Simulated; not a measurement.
# In2Br6, PBE: a self-consistent calculation at fixed positions

Program: an electronic-structure code (development build), plane waves with its own PAW datasets. The cell is a known structure type with other elements put in, at an estimated volume. It was generated, and needn't be a real material.

## Input

Lengths are in Å, energies in eV and positions fractional. Keys for the starting density, mixing and convergence are left out.

```yaml
crystal:
  lattice:
    - [3.389079, 5.858753, 0.0]
    - [3.389079, -5.858753, 0.0]
    - [2.22035, 0.0, -6.266252]
  atoms:
    - { symbol: In, position: [0.16643, 0.83357, 0.5] }
    - { symbol: In, position: [0.83357, 0.16643, 0.5] }
    - { symbol: Br, position: [0.57835, 0.93139, 0.2605] }
    - { symbol: Br, position: [0.06861, 0.42165, 0.7395] }
    - { symbol: Br, position: [0.42165, 0.06861, 0.7395] }
    - { symbol: Br, position: [0.93139, 0.57835, 0.2605] }
    - { symbol: Br, position: [0.77688, 0.77688, 0.74341] }
    - { symbol: Br, position: [0.22312, 0.22312, 0.25659] }
kpoints:
  mp_grid: { grid: [3, 3, 3], shift: [0.5, 0.5, 0.0] }
magnetization:
  spin_polarized: false
scf:
  occupations: { method: fermi_dirac, width: 0.0465 }
  lower_state_search: "off"
hamiltonian:
  pseudopotentials: { kind: paw }
  xc: pbe
basis:
  ecutwfc: 420
```

## Result

- Free energy: -27901.2404 eV per cell, -3487.6550 eV per atom (its zero depends on the PAW datasets)
- Energy extrapolated to zero smearing: -27901.2404 eV per cell
- Valence electrons: 68
- k-points at the start of the run: 10
- Spin: not polarised

Electrons near each atom are the smooth valence density's integral over a sphere (radii in Å: In 1.40, Br 1.40). The spheres may overlap, only waves up to 11 Å⁻¹ are summed, and the values aren't ionic charges.

| Atom | Electrons |
|---|---|
| In 1 | 11.40 |
| In 2 | 11.40 |
| Br 3 | 6.09 |
| Br 4 | 6.09 |
| Br 5 | 6.09 |
| Br 6 | 6.09 |
| Br 7 | 6.09 |
| Br 8 | 6.09 |

Long-wave Fourier components of the smooth valence density, as its integral over the cell times exp(-iG·r), in electrons:

| h k l | d, Å | Re | Im |
|---|---|---|---|
| 0 0 1 | 6.266 | -24.1 | 0.00 |
| 1 -1 0 | 5.859 | -13.0 | 0.00 |
| 0 1 0 | 5.609 | 12.7 | 0.00 |
| 1 0 0 | 5.609 | 12.7 | 0.00 |
| 0 1 1 | 4.965 | -11.2 | 0.00 |
| 1 0 1 | 4.965 | -11.2 | 0.00 |
| 1 -1 1 | 4.280 | 9.71 | 0.00 |
| 1 -1 -1 | 4.280 | 9.71 | 0.00 |
| 0 1 -1 | 3.678 | -7.98 | 0.00 |
| 1 0 -1 | 3.678 | -7.98 | 0.00 |
| 1 -2 0 | 3.332 | -15.5 | 0.00 |
| 2 -1 0 | 3.332 | -15.5 | 0.00 |
| 1 1 1 | 3.332 | -16.5 | 0.00 |
| 1 1 0 | 3.195 | -2.92 | 0.00 |

This state isn't known to be the ground state.
